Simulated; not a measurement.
# B8Ir6Sc2, r2SCAN: a self-consistent calculation at fixed positions

Program: an electronic-structure code (development build), plane waves with its own PAW datasets. The cell is strained, with displaced atoms. It was generated, and needn't be a real material.

## Input

Lengths are in Å, energies in eV and positions fractional. Keys for the starting density, mixing and convergence are left out.

```yaml
crystal:
  lattice:
    - [7.382818, 0.026704, -0.044159]
    - [-3.668282, 6.602249, 0.039548]
    - [-0.020063, 0.009164, 3.484254]
  atoms:
    - { symbol: B, position: [0.404452, 0.462051, 0.234001] }
    - { symbol: B, position: [0.943726, 0.408809, 0.747077] }
    - { symbol: B, position: [0.541258, 0.946212, 0.246666] }
    - { symbol: B, position: [0.594974, 0.544134, 0.740215] }
    - { symbol: B, position: [0.057342, 0.596697, 0.26731] }
    - { symbol: B, position: [0.467951, 0.05559, 0.758519] }
    - { symbol: Ir, position: [0.088019, 0.335845, 0.254144] }
    - { symbol: Ir, position: [0.749717, 0.077382, 0.755866] }
    - { symbol: Ir, position: [0.671637, 0.750058, 0.240453] }
    - { symbol: Ir, position: [0.924573, 0.672331, 0.756299] }
    - { symbol: Ir, position: [0.250072, 0.925407, 0.236749] }
    - { symbol: Ir, position: [0.314866, 0.244715, 0.752846] }
    - { symbol: Sc, position: [0.66436, 0.332653, 0.24688] }
    - { symbol: Sc, position: [0.336998, 0.667341, 0.726648] }
    - { symbol: B, position: [0.004437, 0.999455, 0.995505] }
    - { symbol: B, position: [0.000886, 0.003279, 0.495745] }
kpoints:
  mp_grid: { grid: [3, 3, 5], shift: [0.5, 0.0, 0.0] }
magnetization:
  spin_polarized: false
scf:
  occupations: { method: fermi_dirac }
  lower_state_search: "off"
hamiltonian:
  pseudopotentials: { kind: paw }
  xc: r2scan
basis:
  ecutwfc: 500
```

## Result

- Free energy: -77235.4007 eV per cell, -4827.2125 eV per atom (its zero depends on the PAW datasets)
- Energy extrapolated to zero smearing: -77235.3522 eV per cell
- Valence electrons: 148
- k-points at the start of the run: 23
- Spin: not polarised

Electrons near each atom are the smooth valence density's integral over a sphere (radii in Å: B 1.15, Ir 1.40, Sc 1.40). The spheres may overlap, only waves up to 11 Å⁻¹ are summed, and the values aren't ionic charges.

| Atom | Electrons |
|---|---|
| B 1 | 3.27 |
| B 2 | 3.19 |
| B 3 | 3.29 |
| B 4 | 3.16 |
| B 5 | 3.23 |
| B 6 | 3.27 |
| Ir 7 | 16.55 |
| Ir 8 | 16.52 |
| Ir 9 | 16.50 |
| Ir 10 | 16.52 |
| Ir 11 | 16.49 |
| Ir 12 | 16.45 |
| Sc 13 | 9.84 |
| Sc 14 | 9.90 |
| B 15 | 3.24 |
| B 16 | 3.20 |

Long-wave Fourier components of the smooth valence density, as its integral over the cell times exp(-iG·r), in electrons:

| h k l | d, Å | Re | Im |
|---|---|---|---|
| 0 1 0 | 6.615 | 3.65 | 0.25 |
| 1 0 0 | 6.466 | 3.86 | -1.53 |
| 1 -1 0 | 6.427 | 4.27 | 0.71 |
| 1 1 0 | 3.798 | -16.0 | -0.06 |
| 1 -2 0 | 3.774 | -14.0 | -0.60 |
| 2 -1 0 | 3.691 | -12.8 | -2.58 |
| 0 0 1 | 3.484 | 1.48 | -0.01 |
| 0 2 0 | 3.308 | -17.9 | -0.61 |
| 2 0 0 | 3.233 | -20.7 | -2.27 |
| 2 -2 0 | 3.214 | -18.6 | 1.14 |
| 0 1 1 | 3.090 | 4.43 | 0.91 |
| 1 -1 -1 | 3.080 | -1.55 | -1.66 |
| 1 0 -1 | 3.077 | 2.96 | -0.12 |
| 0 1 -1 | 3.076 | -1.09 | -0.58 |

This state isn't known to be the ground state.
